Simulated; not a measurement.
# EuZn5, a composed functional: a self-consistent calculation at fixed positions

Program: an electronic-structure code (development build), plane waves with its own PAW datasets. The cell is a slab in vacuum. It was generated, and needn't be a real material.

## Input

Lengths are in Å, energies in eV and positions fractional. Keys for the starting density, mixing and convergence are left out.

```yaml
crystal:
  lattice:
    - [5.468601, 0.0, 0.0]
    - [2.704197, -6.424549, 0.0]
    - [0.0, 0.0, 13.508367]
  atoms:
    - { symbol: Eu, position: [0.027234, 0.820705, 0.067382] }
    - { symbol: Zn, position: [0.574857, 0.386, 0.105136] }
    - { symbol: Zn, position: [0.694994, 0.601656, 0.204723] }
    - { symbol: Zn, position: [0.097908, 0.27617, 0.087159] }
    - { symbol: Zn, position: [0.524021, 0.008759, 0.175589] }
    - { symbol: Zn, position: [0.764548, 0.584246, 0.009235] }
kpoints:
  mp_grid: { grid: [4, 3, 1], shift: [0.0, 0.0, 0.0] }
magnetization:
  spin_polarized: false
scf:
  occupations: { method: fermi_dirac, width: 0.0102 }
  lower_state_search: "off"
hamiltonian:
  pseudopotentials: { kind: paw }
  xc: { exchange: slater, correlation: pbe }
basis:
  ecutwfc: 420
```

## Result

- Free energy: -24543.8811 eV per cell, -4090.6468 eV per atom (its zero depends on the PAW datasets)
- Energy extrapolated to zero smearing: -24543.8541 eV per cell
- Valence electrons: 77
- k-points at the start of the run: 7
- Spin: not polarised

Electrons near each atom are the smooth valence density's integral over a sphere (radii in Å: Eu 1.40, Zn 1.40). The spheres may overlap, only waves up to 11 Å⁻¹ are summed, and the values aren't ionic charges.

| Atom | Electrons |
|---|---|
| Eu 1 | 14.70 |
| Zn 2 | 11.24 |
| Zn 3 | 11.13 |
| Zn 4 | 11.11 |
| Zn 5 | 11.04 |
| Zn 6 | 11.27 |

Long-wave Fourier components of the smooth valence density, as its integral over the cell times exp(-iG·r), in electrons:

| h k l | d, Å | Re | Im |
|---|---|---|---|
| 0 0 1 | 13.508 | 54.5 | -42.5 |
| 0 0 2 | 6.754 | 12.7 | -47.8 |
| 0 1 0 | 6.425 | -11.2 | 6.45 |
| 0 1 1 | 5.802 | -7.99 | 6.44 |
| 0 1 -1 | 5.802 | -10.6 | 1.26 |
| 1 0 0 | 5.040 | -0.55 | 18.1 |
| 1 1 0 | 5.023 | -8.87 | -10.2 |
| 1 0 1 | 4.722 | 16.9 | 18.3 |
| 1 0 -1 | 4.722 | -3.21 | 2.05 |
| 1 1 1 | 4.708 | -8.72 | 1.89 |
| 1 1 -1 | 4.708 | 2.89 | -11.3 |
| 0 1 2 | 4.655 | -10.1 | 3.82 |
| 0 1 -2 | 4.655 | -3.79 | -0.21 |
| 0 0 3 | 4.503 | -8.61 | -25.1 |

This state isn't known to be the ground state.
